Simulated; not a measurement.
# CoCs2F6, PBE +U: a self-consistent calculation at fixed positions

Program: an electronic-structure code (development build), plane waves with its own PAW datasets. The cell is a known structure type with other elements put in, at an estimated volume. It was generated, and needn't be a real material.

## Input

Lengths are in Å, energies in eV and positions fractional. Keys for the starting density, mixing and convergence are left out.

```yaml
crystal:
  lattice:
    - [0.0, 4.47364457, 4.47364457]
    - [4.47364457, 0.0, 4.47364457]
    - [4.47364457, 4.47364457, 0.0]
  atoms:
    - { symbol: Co, position: [0.0, 0.0, 0.0], spin: 5.0 }
    - { symbol: Cs, position: [0.25, 0.25, 0.25] }
    - { symbol: Cs, position: [0.75, 0.75, 0.75] }
    - { symbol: F, position: [0.794318803, 0.205681197, 0.205681197] }
    - { symbol: F, position: [0.205681197, 0.794318803, 0.794318803] }
    - { symbol: F, position: [0.205681197, 0.794318803, 0.205681197] }
    - { symbol: F, position: [0.794318803, 0.205681197, 0.794318803] }
    - { symbol: F, position: [0.205681197, 0.205681197, 0.794318803] }
    - { symbol: F, position: [0.794318803, 0.794318803, 0.205681197] }
kpoints:
  mp_grid: { grid: [4, 4, 4], shift: [0.0, 0.0, 0.0] }
magnetization:
  spin_polarized: true
scf:
  occupations: { method: fermi_dirac }
hamiltonian:
  pseudopotentials: { kind: paw }
  xc: pbe
  hubbard:
    projectors: all-electron-ortho-atomic
    sites: [{ species: Co, l: d, u_eff: 2.8 }]
basis:
  ecutwfc: 420
```

## Result

- Free energy: -21320.4545 eV per cell, -2368.9394 eV per atom (its zero depends on the PAW datasets)
- Energy extrapolated to zero smearing: -21320.4542 eV per cell
- Valence electrons: 77
- k-points at the start of the run: 36 (the crystal's symmetry wasn't imposed)
- Spin: collinear
- Total spin moment of the cell: about 1.0 μB

Electrons near each atom are the smooth valence density's integral over a sphere (radii in Å: Co 1.39, Cs 1.40, F 0.96). The spheres may overlap, only waves up to 11 Å⁻¹ are summed, and the values aren't ionic charges. The spin moments are the program's own, from other spheres that don't overlap.

| Atom | Electrons | Spin moment, μB |
|---|---|---|
| Co 1 | 18.08 | 0.90 |
| Cs 2 | 6.66 | 0.00 |
| Cs 3 | 6.66 | 0.00 |
| F 4 | 6.66 | 0.00 |
| F 5 | 6.66 | 0.00 |
| F 6 | 6.66 | 0.00 |
| F 7 | 6.66 | 0.00 |
| F 8 | 6.66 | 0.00 |
| F 9 | 6.66 | 0.00 |

Eigenvalues of the Hubbard occupation matrices (spin up; spin down):

- Co 1 3d: 0.48 0.48 1.00 1.00 1.00; 0.22 0.39 0.39 1.00 1.00

Long-wave Fourier components of the smooth valence density, as its integral over the cell times exp(-iG·r), in electrons:

| h k l | d, Å | Re | Im |
|---|---|---|---|
| 0 0 1 | 5.166 | 25.5 | 0.00 |
| 0 1 0 | 5.166 | 25.5 | 0.00 |
| 1 0 0 | 5.166 | 25.5 | 0.00 |
| 1 1 1 | 5.166 | 25.5 | 0.00 |
| 0 1 1 | 4.474 | 18.2 | 0.00 |
| 1 0 1 | 4.474 | 18.2 | 0.00 |
| 1 1 0 | 4.474 | 18.2 | 0.00 |
| 0 1 -1 | 3.163 | 11.3 | 0.00 |
| 1 0 -1 | 3.163 | 11.3 | 0.00 |
| 1 1 2 | 3.163 | 11.4 | 0.00 |
| 1 -1 0 | 3.163 | 11.3 | 0.00 |
| 1 2 1 | 3.163 | 11.4 | 0.00 |
| 2 1 1 | 3.163 | 11.4 | 0.00 |
| 0 1 2 | 2.698 | 9.57 | 0.00 |

This state isn't known to be the ground state.
